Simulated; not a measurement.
# Bi4Ir2Au2, PBE: a self-consistent calculation at fixed positions

Program: an electronic-structure code (development build), plane waves with its own PAW datasets. The cell is a known structure type with other elements put in, then strained and with its atoms displaced. It was generated, and needn't be a real material.

## Input

Lengths are in Å, energies in eV and positions fractional. Keys for the starting density, mixing and convergence are left out.

```yaml
crystal:
  lattice:
    - [4.431878, -0.029323, -0.076168]
    - [-0.029323, 4.475883, 0.058205]
    - [-0.161428, 0.123359, 9.033436]
  atoms:
    - { symbol: Bi, position: [0.266463, 0.254796, 0.812446] }
    - { symbol: Bi, position: [0.717247, 0.763529, 0.190698] }
    - { symbol: Ir, position: [0.70066, 0.734777, 0.732827] }
    - { symbol: Ir, position: [0.324185, 0.232967, 0.261633] }
    - { symbol: Bi, position: [0.699796, 0.316215, 0.517786] }
    - { symbol: Bi, position: [0.19875, 0.690957, 0.500123] }
    - { symbol: Au, position: [0.680956, 0.260721, 0.962082] }
    - { symbol: Au, position: [0.244136, 0.694474, 0.985727] }
kpoints:
  mp_grid: { grid: [4, 4, 2], shift: [0.0, 0.0, 0.5] }
magnetization:
  spin_polarized: false
scf:
  occupations: { method: fermi_dirac }
  lower_state_search: "off"
hamiltonian:
  pseudopotentials: { kind: paw }
  xc: pbe
basis:
  ecutwfc: 420
```

## Result

- Free energy: -99748.5651 eV per cell, -12468.5706 eV per atom (its zero depends on the PAW datasets)
- Energy extrapolated to zero smearing: -99748.4880 eV per cell
- Valence electrons: 132
- k-points at the start of the run: 16
- Spin: not polarised

Electrons near each atom are the smooth valence density's integral over a sphere (radii in Å: Bi 1.40, Ir 1.40, Au 1.40). The spheres may overlap, only waves up to 11 Å⁻¹ are summed, and the values aren't ionic charges.

| Atom | Electrons |
|---|---|
| Bi 1 | 13.26 |
| Bi 2 | 12.81 |
| Ir 3 | 15.80 |
| Ir 4 | 15.71 |
| Bi 5 | 13.00 |
| Bi 6 | 12.93 |
| Au 7 | 18.18 |
| Au 8 | 17.96 |

Long-wave Fourier components of the smooth valence density, as its integral over the cell times exp(-iG·r), in electrons:

| h k l | d, Å | Re | Im |
|---|---|---|---|
| 0 0 1 | 9.027 | 15.2 | 7.21 |
| 0 0 2 | 4.513 | 7.92 | 6.61 |
| 0 1 0 | 4.474 | -13.7 | -0.70 |
| 1 0 0 | 4.429 | -19.0 | -0.74 |
| 0 1 1 | 4.052 | -0.68 | -6.09 |
| 1 0 -1 | 4.032 | 1.54 | -3.41 |
| 0 1 -1 | 3.968 | 4.97 | 3.41 |
| 1 0 1 | 3.923 | -12.9 | -1.22 |
| 0 1 2 | 3.220 | 5.71 | 0.11 |
| 1 0 -2 | 3.218 | -8.21 | -1.82 |
| 1 -1 0 | 3.168 | -1.65 | -9.03 |
| 0 1 -2 | 3.137 | -28.6 | 1.37 |
| 1 1 0 | 3.128 | 1.58 | 13.0 |
| 1 0 2 | 3.108 | 19.0 | -4.14 |

This state isn't known to be the ground state.
